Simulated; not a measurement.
# La2O2I2, a composed functional: a self-consistent calculation at fixed positions

Program: an electronic-structure code (development build), plane waves with its own PAW datasets. The cell is a known structure type with other elements put in, at an estimated volume. It was generated, and needn't be a real material.

## Input

Lengths are in Å, energies in eV and positions fractional. Keys for the starting density, mixing and convergence are left out.

```yaml
crystal:
  lattice:
    - [4.01824, 0.0, 0.0]
    - [0.0, 4.01824, 0.0]
    - [0.0, 0.0, 9.244066]
  atoms:
    - { symbol: La, position: [0.0, 0.5, 0.12] }
    - { symbol: La, position: [0.5, 0.0, 0.88] }
    - { symbol: O, position: [0.0, 0.0, 0.0] }
    - { symbol: O, position: [0.5, 0.5, 0.0] }
    - { symbol: I, position: [0.0, 0.5, 0.675] }
    - { symbol: I, position: [0.5, 0.0, 0.325] }
kpoints:
  mp_grid: { grid: [5, 5, 2], shift: [0.0, 0.0, 0.5] }
magnetization:
  spin_polarized: false
scf:
  occupations: { method: fermi_dirac }
  lower_state_search: "off"
hamiltonian:
  pseudopotentials: { kind: paw }
  xc: { exchange: { slater: 0.66, b88: 0.34 }, correlation: pbe }
basis:
  ecutwfc: 420
```

## Result

- Free energy: -28075.8294 eV per cell, -4679.3049 eV per atom (its zero depends on the PAW datasets)
- Energy extrapolated to zero smearing: -28075.8294 eV per cell
- Valence electrons: 68
- k-points at the start of the run: 6
- Spin: not polarised

Electrons near each atom are the smooth valence density's integral over a sphere (radii in Å: La 1.40, O 0.95, I 1.40). The spheres may overlap, only waves up to 11 Å⁻¹ are summed, and the values aren't ionic charges.

| Atom | Electrons |
|---|---|
| La 1 | 8.41 |
| La 2 | 8.41 |
| O 3 | 5.73 |
| O 4 | 5.73 |
| I 5 | 15.11 |
| I 6 | 15.11 |

Long-wave Fourier components of the smooth valence density, as its integral over the cell times exp(-iG·r), in electrons:

| h k l | d, Å | Re | Im |
|---|---|---|---|
| 0 0 1 | 9.244 | 11.3 | 0.00 |
| 0 0 2 | 4.622 | -4.03 | 0.00 |
| 0 1 1 | 3.685 | 0.00 | -13.7 |
| 0 1 -1 | 3.685 | 0.00 | 13.7 |
| 1 0 1 | 3.685 | 0.00 | 13.7 |
| 1 0 -1 | 3.685 | 0.00 | -13.7 |
| 0 0 3 | 3.081 | 24.1 | 0.00 |
| 0 1 2 | 3.033 | 0.00 | 24.7 |
| 0 1 -2 | 3.033 | 0.00 | -24.7 |
| 1 0 2 | 3.033 | 0.00 | -24.7 |
| 1 0 -2 | 3.033 | 0.00 | 24.7 |
| 1 1 0 | 2.841 | -17.8 | 0.00 |
| 1 -1 0 | 2.841 | -17.8 | 0.00 |
| 1 1 1 | 2.716 | 11.8 | 0.00 |

This state isn't known to be the ground state.
